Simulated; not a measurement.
# K2ClC2O6, a composed functional: a self-consistent calculation at fixed positions

Program: an electronic-structure code (development build), plane waves with its own PAW datasets. The cell is a known structure type with other elements put in, at an estimated volume, with no exact symmetry. It was generated, and needn't be a real material.

## Input

Lengths are in Å, energies in eV and positions fractional. Keys for the starting density, mixing and convergence are left out.

```yaml
crystal:
  lattice:
    - [2.70703675, 4.76591625, -0.0577679]
    - [-2.71658682, 4.7714296, -0.02596535]
    - [-0.03257702, -3.23347138, 6.11226885]
  atoms:
    - { symbol: K, position: [0.210651, 0.20623, 0.626316] }
    - { symbol: K, position: [0.793401, 0.789659, 0.370507] }
    - { symbol: Cl, position: [0.006478, 0.992883, 0.998875] }
    - { symbol: C, position: [0.58351, 0.590204, 0.76197] }
    - { symbol: C, position: [0.416296, 0.407681, 0.235494] }
    - { symbol: O, position: [0.723903, 0.317396, 0.766346] }
    - { symbol: O, position: [0.720768, 0.729146, 0.760278] }
    - { symbol: O, position: [0.306539, 0.725338, 0.763961] }
    - { symbol: O, position: [0.271604, 0.694072, 0.238097] }
    - { symbol: O, position: [0.693809, 0.272953, 0.238398] }
    - { symbol: O, position: [0.273669, 0.276661, 0.239615] }
kpoints:
  mp_grid: { grid: [4, 4, 3], shift: [0.0, 0.0, 0.0] }
magnetization:
  spin_polarized: false
scf:
  occupations: { method: fermi_dirac }
  lower_state_search: "off"
hamiltonian:
  pseudopotentials: { kind: paw }
  xc: { exchange: b88, correlation: pbe }
basis:
  ecutwfc: 420
```

## Result

- Free energy: -8078.4953 eV per cell, -734.4087 eV per atom (its zero depends on the PAW datasets)
- Energy extrapolated to zero smearing: -8078.4067 eV per cell
- Valence electrons: 69
- k-points at the start of the run: 26
- Spin: not polarised

Electrons near each atom are the smooth valence density's integral over a sphere (radii in Å: K 1.40, Cl 1.28, C 1.06, O 0.95). The spheres may overlap, only waves up to 11 Å⁻¹ are summed, and the values aren't ionic charges.

| Atom | Electrons |
|---|---|
| K 1 | 7.84 |
| K 2 | 7.84 |
| Cl 3 | 5.86 |
| C 4 | 5.72 |
| C 5 | 5.56 |
| O 6 | 5.86 |
| O 7 | 5.82 |
| O 8 | 5.84 |
| O 9 | 5.78 |
| O 10 | 5.85 |
| O 11 | 5.82 |

Long-wave Fourier components of the smooth valence density, as its integral over the cell times exp(-iG·r), in electrons:

| h k l | d, Å | Re | Im |
|---|---|---|---|
| 0 0 1 | 6.083 | -1.45 | -0.08 |
| 1 1 -1 | 4.633 | -3.37 | -0.04 |
| 0 1 0 | 4.570 | -3.44 | 0.40 |
| 1 0 0 | 4.540 | -3.46 | -0.28 |
| 1 0 -1 | 4.218 | 6.10 | 0.42 |
| 1 1 0 | 4.196 | 6.52 | -0.14 |
| 0 1 -1 | 4.189 | 6.44 | 0.29 |
| 1 1 -2 | 3.326 | -3.30 | -0.39 |
| 0 1 1 | 3.282 | -3.67 | 0.04 |
| 1 0 1 | 3.246 | -3.26 | -0.40 |
| 0 0 2 | 3.042 | -27.9 | 0.35 |
| 1 0 -2 | 2.912 | 23.3 | -0.37 |
| 0 1 -2 | 2.885 | 22.9 | 0.00 |
| 1 1 1 | 2.874 | 23.4 | 0.09 |

This state isn't known to be the ground state.
